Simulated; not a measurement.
# SbFeRhNa3O6, r2SCAN: a self-consistent calculation at fixed positions

Program: an electronic-structure code (development build), plane waves with its own PAW datasets. The cell is a crystal's, with a point defect. It was generated, and needn't be a real material.

## Input

Lengths are in Å, energies in eV and positions fractional. Keys for the starting density, mixing and convergence are left out.

```yaml
crystal:
  lattice:
    - [2.708285, 4.650633, 0.024481]
    - [2.738102, -4.667863, 0.040642]
    - [1.755322, 0.003658, -5.438629]
  atoms:
    - { symbol: Sb, position: [0.997279, 0.994639, 0.998432] }
    - { symbol: Fe, position: [0.675916, 0.333571, 0.991868] }
    - { symbol: Rh, position: [0.323025, 0.670607, 0.00869] }
    - { symbol: Na, position: [0.509908, 0.497444, 0.490477] }
    - { symbol: Na, position: [0.835833, 0.179725, 0.49193] }
    - { symbol: Na, position: [0.161313, 0.833821, 0.499654] }
    - { symbol: O, position: [0.627252, 0.944396, 0.214026] }
    - { symbol: O, position: [0.072384, 0.374072, 0.807484] }
    - { symbol: O, position: [0.390492, 0.069921, 0.78534] }
    - { symbol: O, position: [0.916488, 0.623363, 0.201521] }
    - { symbol: O, position: [0.747009, 0.750274, 0.80158] }
    - { symbol: O, position: [0.233338, 0.228914, 0.200731] }
kpoints:
  mp_grid: { grid: [4, 4, 4], shift: [0.5, 0.5, 0.0] }
magnetization:
  spin_polarized: false
scf:
  occupations: { method: fermi_dirac }
  lower_state_search: "off"
hamiltonian:
  pseudopotentials: { kind: paw }
  xc: r2scan
total_charge: 1
basis:
  ecutwfc: 500
```

## Result

- Free energy: -25288.7844 eV per cell, -2107.3987 eV per atom (its zero depends on the PAW datasets)
- Energy extrapolated to zero smearing: -25288.7676 eV per cell
- Valence electrons: 110
- k-points at the start of the run: 32
- Spin: not polarised

Electrons near each atom are the smooth valence density's integral over a sphere (radii in Å: Sb 1.40, Fe 1.40, Rh 1.40, Na 1.40, O 0.95). The spheres may overlap, only waves up to 11 Å⁻¹ are summed, and the values aren't ionic charges.

| Atom | Electrons |
|---|---|
| Sb 1 | 13.84 |
| Fe 2 | 15.45 |
| Rh 3 | 16.02 |
| Na 4 | 8.40 |
| Na 5 | 8.41 |
| Na 6 | 8.40 |
| O 7 | 5.67 |
| O 8 | 5.70 |
| O 9 | 5.66 |
| O 10 | 5.72 |
| O 11 | 5.68 |
| O 12 | 5.70 |

Long-wave Fourier components of the smooth valence density, as its integral over the cell times exp(-iG·r), in electrons:

| h k l | d, Å | Re | Im |
|---|---|---|---|
| 0 0 1 | 5.459 | 26.4 | -1.00 |
| 1 -1 0 | 4.659 | -1.05 | -1.46 |
| 0 1 0 | 4.557 | 0.52 | -0.32 |
| 1 0 0 | 4.529 | 1.53 | 1.49 |
| 0 1 1 | 4.048 | 0.20 | 0.21 |
| 1 0 1 | 4.037 | 0.92 | -0.61 |
| 1 -1 1 | 3.550 | -1.49 | -0.01 |
| 1 -1 -1 | 3.538 | -3.33 | 0.86 |
| 0 1 -1 | 3.125 | -3.27 | 0.30 |
| 1 0 -1 | 3.112 | -0.74 | 0.94 |
| 0 0 2 | 2.730 | 26.5 | 2.07 |
| 1 1 1 | 2.676 | 6.40 | -0.25 |
| 1 -2 0 | 2.675 | 5.67 | -0.60 |
| 0 1 2 | 2.663 | -2.47 | -1.67 |

This state isn't known to be the ground state.
